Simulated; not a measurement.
# Na2CoC2F6, r2SCAN: a self-consistent calculation at fixed positions

Program: an electronic-structure code (development build), plane waves with its own PAW datasets. The cell is a known structure type with other elements put in, at an estimated volume. It was generated, and needn't be a real material.

## Input

Lengths are in Å, energies in eV and positions fractional. Keys for the starting density, mixing and convergence are left out.

```yaml
crystal:
  lattice:
    - [5.1201268, 0.0, 0.0]
    - [-2.5600629, 4.43416198, 0.0]
    - [-2.5600629, 1.47805098, 5.66577944]
  atoms:
    - { symbol: Na, position: [0.196, 0.804, 0.588] }
    - { symbol: Na, position: [0.804, 0.196, 0.412] }
    - { symbol: Co, position: [0.0, 0.0, 0.0] }
    - { symbol: C, position: [0.41, 0.59, 0.23] }
    - { symbol: C, position: [0.59, 0.41, 0.77] }
    - { symbol: F, position: [0.703, 0.682, 0.23] }
    - { symbol: F, position: [0.318, 0.791, 0.23] }
    - { symbol: F, position: [0.209, 0.297, 0.23] }
    - { symbol: F, position: [0.297, 0.318, 0.77] }
    - { symbol: F, position: [0.682, 0.209, 0.77] }
    - { symbol: F, position: [0.791, 0.703, 0.77] }
kpoints:
  mp_grid: { grid: [4, 4, 3], shift: [0.5, 0.5, 0.5] }
magnetization:
  spin_polarized: false
scf:
  occupations: { method: gaussian, width: 0.0598 }
  lower_state_search: "off"
hamiltonian:
  pseudopotentials: { kind: paw }
  xc: r2scan
basis:
  ecutwfc: 500
```

## Result

- Free energy: -13452.0073 eV per cell, -1222.9098 eV per atom (its zero depends on the PAW datasets)
- Energy extrapolated to zero smearing: -13451.9943 eV per cell
- Valence electrons: 85
- k-points at the start of the run: 24
- Spin: not polarised

Electrons near each atom are the smooth valence density's integral over a sphere (radii in Å: Na 1.40, Co 1.39, C 1.06, F 0.96). The spheres may overlap, only waves up to 11 Å⁻¹ are summed, and the values aren't ionic charges.

| Atom | Electrons |
|---|---|
| Na 1 | 8.28 |
| Na 2 | 8.28 |
| Co 3 | 16.51 |
| C 4 | 5.67 |
| C 5 | 5.67 |
| F 6 | 6.92 |
| F 7 | 6.92 |
| F 8 | 6.92 |
| F 9 | 6.92 |
| F 10 | 6.92 |
| F 11 | 6.92 |

Long-wave Fourier components of the smooth valence density, as its integral over the cell times exp(-iG·r), in electrons:

| h k l | d, Å | Re | Im |
|---|---|---|---|
| 0 0 1 | 5.666 | 7.69 | 0.00 |
| 1 0 0 | 4.291 | 8.98 | 0.00 |
| 1 -1 -1 | 4.291 | 8.98 | 0.00 |
| 0 1 0 | 4.291 | 8.98 | 0.00 |
| 0 1 1 | 3.931 | 15.4 | 0.00 |
| 1 0 -1 | 3.931 | 15.4 | 0.00 |
| 1 -1 0 | 3.931 | 15.4 | 0.00 |
| 0 1 -1 | 3.068 | 2.52 | 0.00 |
| 1 0 1 | 3.068 | 2.53 | 0.00 |
| 1 -1 -2 | 3.068 | 2.52 | 0.00 |
| 0 0 2 | 2.833 | -15.3 | 0.00 |
| 1 0 -2 | 2.698 | 34.5 | 0.00 |
| 1 -1 1 | 2.698 | 34.5 | 0.00 |
| 0 1 2 | 2.698 | 34.5 | 0.00 |

This state isn't known to be the ground state.
